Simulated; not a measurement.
# FeF6Cs2La, PBE: a self-consistent calculation at fixed positions

Program: an electronic-structure code (development build), plane waves with its own PAW datasets. The cell is a known structure type with other elements put in, at an estimated volume. It was generated, and needn't be a real material.

## Input

Lengths are in Å, energies in eV and positions fractional. Keys for the starting density, mixing and convergence are left out.

```yaml
crystal:
  lattice:
    - [0.0, 4.265222, 4.265222]
    - [4.265222, 0.0, 4.265222]
    - [4.265222, 4.265222, 0.0]
  atoms:
    - { symbol: Fe, position: [0.0, 0.0, 0.0] }
    - { symbol: F, position: [0.7716, 0.2284, 0.2284] }
    - { symbol: F, position: [0.2284, 0.7716, 0.2284] }
    - { symbol: F, position: [0.2284, 0.7716, 0.7716] }
    - { symbol: F, position: [0.7716, 0.2284, 0.7716] }
    - { symbol: F, position: [0.2284, 0.2284, 0.7716] }
    - { symbol: F, position: [0.7716, 0.7716, 0.2284] }
    - { symbol: Cs, position: [0.25, 0.25, 0.25] }
    - { symbol: Cs, position: [0.75, 0.75, 0.75] }
    - { symbol: La, position: [0.5, 0.5, 0.5] }
kpoints:
  mp_grid: { grid: [4, 4, 4], shift: [0.0, 0.0, 0.0] }
magnetization:
  spin_polarized: false
scf:
  occupations: { method: cold, width: 0.1314 }
  lower_state_search: "off"
hamiltonian:
  pseudopotentials: { kind: paw }
  xc: pbe
basis:
  ecutwfc: 420
```

## Result

- Free energy: -26929.9173 eV per cell, -2692.9917 eV per atom (its zero depends on the PAW datasets)
- Energy extrapolated to zero smearing: -26929.8993 eV per cell
- Valence electrons: 87
- k-points at the start of the run: 8
- Spin: not polarised

Electrons near each atom are the smooth valence density's integral over a sphere (radii in Å: Fe 1.40, F 0.96, Cs 1.40, La 1.40). The spheres may overlap, only waves up to 11 Å⁻¹ are summed, and the values aren't ionic charges.

| Atom | Electrons |
|---|---|
| Fe 1 | 16.53 |
| F 2 | 6.75 |
| F 3 | 6.75 |
| F 4 | 6.75 |
| F 5 | 6.75 |
| F 6 | 6.75 |
| F 7 | 6.75 |
| Cs 8 | 6.76 |
| Cs 9 | 6.76 |
| La 10 | 8.43 |

Long-wave Fourier components of the smooth valence density, as its integral over the cell times exp(-iG·r), in electrons:

| h k l | d, Å | Re | Im |
|---|---|---|---|
| 0 0 1 | 4.925 | 12.0 | 0.00 |
| 0 1 0 | 4.925 | 12.0 | 0.00 |
| 1 0 0 | 4.925 | 12.0 | 0.00 |
| 1 1 1 | 4.925 | 12.0 | 0.00 |
| 0 1 1 | 4.265 | 22.6 | 0.00 |
| 1 0 1 | 4.265 | 22.6 | 0.00 |
| 1 1 0 | 4.265 | 22.6 | 0.00 |
| 0 1 -1 | 3.016 | 11.5 | 0.00 |
| 1 0 -1 | 3.016 | 11.5 | 0.00 |
| 1 1 2 | 3.016 | 11.5 | 0.00 |
| 1 2 1 | 3.016 | 11.5 | 0.00 |
| 1 -1 0 | 3.016 | 11.5 | 0.00 |
| 2 1 1 | 3.016 | 11.5 | 0.00 |
| 0 1 2 | 2.572 | 6.12 | 0.00 |

This state isn't known to be the ground state.
